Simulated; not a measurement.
# O2F2Ba2Au, PBE: a self-consistent calculation at fixed positions

Program: an electronic-structure code (development build), plane waves with its own PAW datasets. The cell is a crystal's, with a point defect. It was generated, and needn't be a real material.

## Input

Lengths are in Å, energies in eV and positions fractional. Keys for the starting density, mixing and convergence are left out.

```yaml
crystal:
  lattice:
    - [0.010449, 4.190091, 0.007506]
    - [4.188129, 0.010449, -0.001293]
    - [2.101483, 2.087537, -7.070511]
  atoms:
    - { symbol: O, position: [0.764327, 0.254086, 0.514908] }
    - { symbol: F, position: [0.23111, 0.757982, 0.501339] }
    - { symbol: Ba, position: [0.373006, 0.370383, 0.285709] }
    - { symbol: Ba, position: [0.675941, 0.637977, 0.720031] }
    - { symbol: F, position: [0.483782, 0.948604, 0.041387] }
    - { symbol: O, position: [0.990071, 0.533372, 0.008384] }
    - { symbol: Au, position: [0.988968, 0.015065, 0.00676] }
kpoints:
  mp_grid: { grid: [5, 5, 3], shift: [0.5, 0.0, 0.5] }
magnetization:
  spin_polarized: false
scf:
  occupations: { method: fermi_dirac }
  lower_state_search: "off"
hamiltonian:
  pseudopotentials: { kind: paw }
  xc: pbe
basis:
  ecutwfc: 420
```

## Result

- Free energy: -27803.8331 eV per cell, -3971.9762 eV per atom (its zero depends on the PAW datasets)
- Energy extrapolated to zero smearing: -27803.7714 eV per cell
- Valence electrons: 65
- k-points at the start of the run: 38
- Spin: not polarised

Electrons near each atom are the smooth valence density's integral over a sphere (radii in Å: O 0.95, F 0.96, Ba 1.40, Au 1.40). The spheres may overlap, only waves up to 11 Å⁻¹ are summed, and the values aren't ionic charges.

| Atom | Electrons |
|---|---|
| O 1 | 5.55 |
| F 2 | 6.72 |
| Ba 3 | 7.43 |
| Ba 4 | 7.45 |
| F 5 | 6.73 |
| O 6 | 5.64 |
| Au 7 | 17.97 |

Long-wave Fourier components of the smooth valence density, as its integral over the cell times exp(-iG·r), in electrons:

| h k l | d, Å | Re | Im |
|---|---|---|---|
| 0 0 1 | 7.074 | 13.5 | -2.08 |
| 1 0 0 | 4.021 | 8.45 | 0.76 |
| 0 1 1 | 4.016 | 9.06 | -0.83 |
| 0 1 0 | 4.015 | 7.89 | 2.72 |
| 1 0 1 | 4.014 | 4.65 | 3.57 |
| 0 0 2 | 3.537 | 25.8 | -5.28 |
| 1 0 -1 | 3.138 | 17.5 | -0.09 |
| 0 1 2 | 3.132 | 19.1 | -1.18 |
| 0 1 -1 | 3.130 | 18.0 | 2.11 |
| 1 0 2 | 3.127 | 19.7 | -0.45 |
| 1 1 1 | 2.970 | -1.41 | -1.53 |
| 1 -1 0 | 2.955 | -1.45 | 0.40 |
| 1 1 0 | 2.740 | 10.2 | -1.73 |
| 1 1 2 | 2.736 | 9.73 | -0.43 |

This state isn't known to be the ground state.
